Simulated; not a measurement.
# Rb3F6Tl, r2SCAN: a self-consistent calculation at fixed positions

Program: an electronic-structure code (development build), plane waves with its own PAW datasets. The cell is disordered. It was generated, and needn't be a real material.

## Input

Lengths are in Å, energies in eV and positions fractional. Keys for the starting density, mixing and convergence are left out.

```yaml
crystal:
  lattice:
    - [5.778, -0.303906, -0.025938]
    - [-0.262053, 6.24398, -0.567722]
    - [0.079144, 0.170801, 6.133529]
  atoms:
    - { symbol: Rb, position: [0.166925, 0.839962, 0.655576] }
    - { symbol: F, position: [0.635493, 0.394891, 0.473456] }
    - { symbol: F, position: [0.701082, 0.057485, 0.81884] }
    - { symbol: Rb, position: [0.67363, 0.954297, 0.259669] }
    - { symbol: Rb, position: [0.21281, 0.360397, 0.235915] }
    - { symbol: F, position: [0.985261, 0.690002, 0.049612] }
    - { symbol: F, position: [0.968874, 0.21845, 0.795497] }
    - { symbol: F, position: [0.270901, 0.436921, 0.7902] }
    - { symbol: F, position: [0.685507, 0.506073, 0.197497] }
    - { symbol: Tl, position: [0.644479, 0.612788, 0.809414] }
kpoints:
  mp_grid: { grid: [3, 3, 3], shift: [0.5, 0.5, 0.0] }
magnetization:
  spin_polarized: false
scf:
  occupations: { method: gaussian, width: 0.1899 }
  lower_state_search: "off"
hamiltonian:
  pseudopotentials: { kind: paw }
  xc: r2scan
basis:
  ecutwfc: 500
```

## Result

- Free energy: -26151.0948 eV per cell, -2615.1095 eV per atom (its zero depends on the PAW datasets)
- Energy extrapolated to zero smearing: -26151.0570 eV per cell
- Valence electrons: 82
- k-points at the start of the run: 14
- Spin: not polarised

Electrons near each atom are the smooth valence density's integral over a sphere (radii in Å: Rb 1.40, F 0.96, Tl 1.40). The spheres may overlap, only waves up to 11 Å⁻¹ are summed, and the values aren't ionic charges.

| Atom | Electrons |
|---|---|
| Rb 1 | 7.46 |
| F 2 | 6.63 |
| F 3 | 6.59 |
| Rb 4 | 7.45 |
| Rb 5 | 7.45 |
| F 6 | 6.68 |
| F 7 | 6.54 |
| F 8 | 6.64 |
| F 9 | 6.63 |
| Tl 10 | 11.12 |

Long-wave Fourier components of the smooth valence density, as its integral over the cell times exp(-iG·r), in electrons:

| h k l | d, Å | Re | Im |
|---|---|---|---|
| 0 1 0 | 6.235 | -15.5 | 0.42 |
| 0 0 1 | 6.124 | 8.67 | 11.4 |
| 1 0 0 | 5.761 | -1.37 | 14.6 |
| 0 1 -1 | 4.513 | -1.99 | 2.65 |
| 1 -1 0 | 4.443 | 9.50 | 2.14 |
| 0 1 1 | 4.238 | -3.68 | 8.13 |
| 1 0 1 | 4.198 | 9.81 | 6.52 |
| 1 0 -1 | 4.194 | 3.76 | 0.69 |
| 1 1 0 | 4.047 | 2.74 | 2.78 |
| 1 -1 1 | 3.677 | -5.82 | 6.67 |
| 1 -1 -1 | 3.521 | 11.3 | 4.46 |
| 1 1 -1 | 3.441 | -14.0 | -6.19 |
| 1 1 1 | 3.316 | -6.56 | 13.8 |
| 0 2 0 | 3.118 | 7.77 | 2.91 |

This state isn't known to be the ground state.
